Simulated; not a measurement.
# S4B4K4, r2SCAN: a self-consistent calculation at fixed positions

Program: an electronic-structure code (development build), plane waves with its own PAW datasets. The cell is a known structure type with other elements put in, at an estimated volume. It was generated, and needn't be a real material.

## Input

Lengths are in Å, energies in eV and positions fractional. Keys for the starting density, mixing and convergence are left out.

```yaml
crystal:
  lattice:
    - [7.290274, 0.0, 0.0]
    - [0.0, 4.355358, 0.0]
    - [0.0, 0.0, 7.821923]
  atoms:
    - { symbol: S, position: [0.2214, 0.25, 0.3956] }
    - { symbol: S, position: [0.2786, 0.75, 0.8956] }
    - { symbol: S, position: [0.7214, 0.25, 0.1044] }
    - { symbol: S, position: [0.7786, 0.75, 0.6044] }
    - { symbol: B, position: [0.353, 0.25, 0.0757] }
    - { symbol: B, position: [0.147, 0.75, 0.5757] }
    - { symbol: B, position: [0.853, 0.25, 0.4243] }
    - { symbol: B, position: [0.647, 0.75, 0.9243] }
    - { symbol: K, position: [0.4867, 0.25, 0.6847] }
    - { symbol: K, position: [0.0133, 0.75, 0.1847] }
    - { symbol: K, position: [0.9867, 0.25, 0.8153] }
    - { symbol: K, position: [0.5133, 0.75, 0.3153] }
kpoints:
  mp_grid: { grid: [3, 4, 3], shift: [0.0, 0.5, 0.5] }
magnetization:
  spin_polarized: false
scf:
  occupations: { method: fermi_dirac }
  lower_state_search: "off"
hamiltonian:
  pseudopotentials: { kind: paw }
  xc: r2scan
basis:
  ecutwfc: 500
```

## Result

- Free energy: -10412.0962 eV per cell, -867.6747 eV per atom (its zero depends on the PAW datasets)
- Energy extrapolated to zero smearing: -10412.0936 eV per cell
- Valence electrons: 72
- k-points at the start of the run: 8
- Spin: not polarised

Electrons near each atom are the smooth valence density's integral over a sphere (radii in Å: S 1.32, B 1.15, K 1.40). The spheres may overlap, only waves up to 11 Å⁻¹ are summed, and the values aren't ionic charges.

| Atom | Electrons |
|---|---|
| S 1 | 5.17 |
| S 2 | 5.17 |
| S 3 | 5.17 |
| S 4 | 5.17 |
| B 5 | 2.02 |
| B 6 | 2.02 |
| B 7 | 2.02 |
| B 8 | 2.02 |
| K 9 | 7.90 |
| K 10 | 7.90 |
| K 11 | 7.90 |
| K 12 | 7.90 |

Long-wave Fourier components of the smooth valence density, as its integral over the cell times exp(-iG·r), in electrons:

| h k l | d, Å | Re | Im |
|---|---|---|---|
| 1 0 1 | 5.333 | 3.90 | 0.00 |
| 1 0 -1 | 5.333 | 3.90 | 0.00 |
| 0 0 2 | 3.911 | -8.99 | 0.00 |
| 0 1 1 | 3.805 | 10.1 | 0.00 |
| 0 1 -1 | 3.805 | -10.1 | 0.00 |
| 2 0 0 | 3.645 | 8.17 | 0.00 |
| 1 0 2 | 3.446 | 7.12 | 0.00 |
| 1 0 -2 | 3.446 | -7.12 | 0.00 |
| 1 1 1 | 3.373 | 6.53 | 0.00 |
| 1 1 -1 | 3.373 | 6.53 | 0.00 |
| 1 -1 1 | 3.373 | -6.53 | 0.00 |
| 1 -1 -1 | 3.373 | -6.53 | 0.00 |
| 2 0 1 | 3.304 | -3.50 | 0.00 |
| 2 0 -1 | 3.304 | 3.50 | 0.00 |

This state isn't known to be the ground state.
